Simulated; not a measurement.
# O6La2Co2, LDA with spin-orbit coupling: a self-consistent calculation at fixed positions

Program: an electronic-structure code (development build), plane waves with its own PAW datasets. The cell matches entry 1533633 of the Crystallography Open Database, at 1.046 times its volume per atom.

## Input

Lengths are in Å, energies in eV and positions fractional. Keys for the starting density, mixing and convergence are left out.

```yaml
crystal:
  lattice:
    - [2.649451, 2.756618, 3.872592]
    - [2.649451, -2.756618, 3.872592]
    - [5.441676, 0.0, 0.0]
  atoms:
    - { symbol: O, position: [0.6932, 0.3068, 0.25] }
    - { symbol: O, position: [0.3068, 0.6932, 0.75] }
    - { symbol: La, position: [0.25019, 0.74981, 0.25] }
    - { symbol: La, position: [0.74981, 0.25019, 0.75] }
    - { symbol: O, position: [0.2625, 0.1961, 0.7948] }
    - { symbol: O, position: [0.8039, 0.7375, 0.7052] }
    - { symbol: O, position: [0.7375, 0.8039, 0.2052] }
    - { symbol: O, position: [0.1961, 0.2625, 0.2948] }
    - { symbol: Co, position: [0.5, 0.0, 0.5] }
    - { symbol: Co, position: [0.0, 0.5, 0.0] }
kpoints:
  mp_grid: { grid: [4, 4, 4], shift: [0.0, 0.0, 0.0] }
magnetization:
  noncollinear: true
  spin_orbit: true
scf:
  occupations: { method: fermi_dirac }
hamiltonian:
  pseudopotentials: { kind: paw_fr }
  xc: lda
basis:
  ecutwfc: 420
```

## Result

- Free energy: -25627.9608 eV per cell, -2562.7961 eV per atom (its zero depends on the PAW datasets)
- Energy extrapolated to zero smearing: -25627.8222 eV per cell
- Valence electrons: 92
- k-points at the start of the run: 24
- Spin: spinor wavefunctions, with every site's spin moment under 0.01 μB

Electrons near each atom are the smooth valence density's integral over a sphere (radii in Å: O 0.95, La 1.40, Co 1.39). The spheres may overlap, only waves up to 11 Å⁻¹ are summed, and the values aren't ionic charges.

| Atom | Electrons |
|---|---|
| O 1 | 5.63 |
| O 2 | 5.63 |
| La 3 | 8.14 |
| La 4 | 8.14 |
| O 5 | 5.64 |
| O 6 | 5.64 |
| O 7 | 5.64 |
| O 8 | 5.64 |
| Co 9 | 17.53 |
| Co 10 | 17.53 |

Long-wave Fourier components of the smooth valence density, as the integral over the cell of the density times exp(-iG·r), in electrons:

| h k l | d, Å | Re | Im |
|---|---|---|---|
| 0 1 0 | 4.492 | -1.05 | 0.00 |
| 1 0 0 | 4.492 | -1.05 | 0.00 |
| 1 1 0 | 3.873 | -25.7 | 0.00 |
| 0 1 1 | 3.873 | -25.1 | 0.00 |
| 1 0 1 | 3.873 | 25.1 | 0.00 |
| 1 -1 0 | 2.757 | -21.7 | 0.00 |
| 0 1 -1 | 2.756 | -21.4 | 0.00 |
| 1 0 -1 | 2.756 | 21.4 | 0.00 |
| 1 2 1 | 2.720 | 22.9 | 0.00 |
| 2 1 1 | 2.720 | -22.9 | 0.00 |
| 1 1 2 | 2.720 | -22.7 | 0.00 |
| 1 -1 1 | 2.349 | 0.93 | 0.00 |
| 1 -1 -1 | 2.349 | -0.93 | 0.00 |
| 0 2 1 | 2.338 | 10.7 | 0.00 |

A later search on this cell and these settings reached a lower state, so the state above isn't the ground state.
